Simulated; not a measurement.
# Si4Hf4Pt4, r2SCAN: a self-consistent calculation at fixed positions

Program: an electronic-structure code (development build), plane waves with its own PAW datasets. The cell is strained, with displaced atoms. It was generated, and needn't be a real material.

## Input

Lengths are in Å, energies in eV and positions fractional. Keys for the starting density, mixing and convergence are left out.

```yaml
crystal:
  lattice:
    - [6.391039, -0.108569, 0.019223]
    - [-0.064372, 3.824182, 0.00098]
    - [0.022032, 0.001895, 7.197685]
  atoms:
    - { symbol: Si, position: [0.756184, 0.221226, 0.631472] }
    - { symbol: Si, position: [0.743677, 0.701214, 0.096937] }
    - { symbol: Si, position: [0.271688, 0.240011, 0.864122] }
    - { symbol: Si, position: [0.255911, 0.752188, 0.390413] }
    - { symbol: Hf, position: [0.016788, 0.260227, 0.166654] }
    - { symbol: Hf, position: [0.477282, 0.744736, 0.687545] }
    - { symbol: Hf, position: [0.515131, 0.273876, 0.310689] }
    - { symbol: Hf, position: [0.014155, 0.727706, 0.819703] }
    - { symbol: Pt, position: [0.148531, 0.252855, 0.564993] }
    - { symbol: Pt, position: [0.365084, 0.793361, 0.052708] }
    - { symbol: Pt, position: [0.630043, 0.235264, 0.928064] }
    - { symbol: Pt, position: [0.853627, 0.736357, 0.448527] }
kpoints:
  mp_grid: { grid: [3, 5, 3], shift: [0.0, 0.0, 0.0] }
magnetization:
  spin_polarized: false
scf:
  occupations: { method: methfessel_paxton, width: 0.0354 }
  lower_state_search: "off"
hamiltonian:
  pseudopotentials: { kind: paw }
  xc: r2scan
basis:
  ecutwfc: 500
```

## Result

- Free energy: -115646.0574 eV per cell, -9637.1715 eV per atom (its zero depends on the PAW datasets)
- Energy extrapolated to zero smearing: -115646.0573 eV per cell
- Valence electrons: 192
- k-points at the start of the run: 23
- Spin: not polarised

Electrons near each atom are the smooth valence density's integral over a sphere (radii in Å: Si 1.40, Hf 1.40, Pt 1.40). The spheres may overlap, only waves up to 11 Å⁻¹ are summed, and the values aren't ionic charges.

| Atom | Electrons |
|---|---|
| Si 1 | 4.29 |
| Si 2 | 4.26 |
| Si 3 | 4.69 |
| Si 4 | 4.17 |
| Hf 5 | 24.12 |
| Hf 6 | 24.43 |
| Hf 7 | 24.21 |
| Hf 8 | 24.34 |
| Pt 9 | 17.61 |
| Pt 10 | 17.65 |
| Pt 11 | 17.80 |
| Pt 12 | 17.40 |

Long-wave Fourier components of the smooth valence density, as the integral over the cell of the density times exp(-iG·r), in electrons:

| h k l | d, Å | Re | Im |
|---|---|---|---|
| 0 0 1 | 7.198 | 3.79 | 4.91 |
| 1 0 0 | 6.388 | -2.73 | -6.11 |
| 1 0 1 | 4.792 | 6.36 | -1.53 |
| 1 0 -1 | 4.763 | -2.84 | -2.42 |
| 0 1 0 | 3.822 | -4.46 | -0.39 |
| 0 0 2 | 3.599 | -12.9 | -1.55 |
| 0 1 1 | 3.377 | -41.6 | -0.99 |
| 0 1 -1 | 3.375 | 50.1 | -2.79 |
| 1 -1 0 | 3.330 | -6.41 | -2.82 |
| 1 1 0 | 3.232 | -1.64 | -1.87 |
| 2 0 0 | 3.194 | 57.0 | -4.83 |
| 1 0 2 | 3.144 | -17.6 | -1.76 |
| 1 0 -2 | 3.127 | 26.7 | 6.14 |
| 1 -1 1 | 3.025 | -33.0 | -6.47 |

This state isn't known to be the ground state.
